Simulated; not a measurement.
# C4H6, PBE: a self-consistent calculation at fixed positions

Program: an electronic-structure code (development build), plane waves with its own PAW datasets. The system is an isolated atom, molecule or cluster in a periodic box.

## Input

Lengths are in Å, energies in eV and positions fractional. Keys for the starting density, mixing and convergence are left out.

```yaml
crystal:
  lattice:
    - [16.591272, 0.0, 0.0]
    - [0.0, 13.523712, 0.0]
    - [0.0, 0.0, 13.228367]
  atoms:
    - { symbol: C, position: [0.625075839, 0.494039945, 0.483081229] }
    - { symbol: C, position: [0.536010452, 0.506204041, 0.485995975] }
    - { symbol: C, position: [0.461386921, 0.513497688, 0.487315594] }
    - { symbol: C, position: [0.375086772, 0.530886986, 0.491991257] }
    - { symbol: H, position: [0.652830731, 0.556158554, 0.439614483] }
    - { symbol: H, position: [0.641611008, 0.425750319, 0.444448288] }
    - { symbol: H, position: [0.652966661, 0.492190068, 0.552915162] }
    - { symbol: H, position: [0.355629144, 0.558770712, 0.564744102] }
    - { symbol: H, position: [0.353824114, 0.574249681, 0.435255898] }
    - { symbol: H, position: [0.347033339, 0.461195496, 0.484309892] }
kpoints:
  mp_grid: { grid: [1, 1, 1], shift: [0.0, 0.0, 0.0] }
magnetization:
  spin_polarized: false
scf:
  occupations: { method: fermi_dirac }
  lower_state_search: "off"
hamiltonian:
  pseudopotentials: { kind: paw }
  xc: pbe
basis:
  ecutwfc: 420
```

## Result

- Free energy: -1098.0707 eV per cell, -109.8071 eV per atom (its zero depends on the PAW datasets)
- Energy extrapolated to zero smearing: -1098.0707 eV per cell
- Valence electrons: 22
- k-points at the start of the run: 1
- Spin: not polarised

Electrons near each atom are the smooth valence density's integral over a sphere (radii in Å: C 1.06, H 0.66). The spheres may overlap, only waves up to 11 Å⁻¹ are summed, and the values aren't ionic charges.

| Atom | Electrons |
|---|---|
| C 1 | 4.68 |
| C 2 | 4.48 |
| C 3 | 4.53 |
| C 4 | 4.83 |
| H 5 | 0.84 |
| H 6 | 0.87 |
| H 7 | 0.94 |
| H 8 | 0.88 |
| H 9 | 0.97 |
| H 10 | 0.92 |

Long-wave Fourier components of the smooth valence density, as its integral over the cell times exp(-iG·r), in electrons:

| h k l | d, Å | Re | Im |
|---|---|---|---|
| 1 0 0 | 16.591 | -16.8 | -0.04 |
| 0 1 0 | 13.524 | -21.0 | 1.49 |
| 0 0 1 | 13.228 | -21.0 | -1.73 |
| 1 1 0 | 10.482 | 17.2 | -1.15 |
| 1 -1 0 | 10.482 | 14.9 | 1.08 |
| 1 0 1 | 10.343 | 16.4 | 1.40 |
| 1 0 -1 | 10.343 | 15.7 | -1.26 |
| 0 1 1 | 9.457 | 20.1 | 0.22 |
| 0 1 -1 | 9.457 | 20.0 | -3.01 |
| 2 0 0 | 8.296 | 5.27 | 0.12 |
| 1 1 1 | 8.216 | -16.9 | -0.24 |
| 1 1 -1 | 8.216 | -16.1 | 2.36 |
| 1 -1 1 | 8.216 | -14.6 | -2.26 |
| 1 -1 -1 | 8.216 | -14.0 | 0.15 |

This state isn't known to be the ground state.
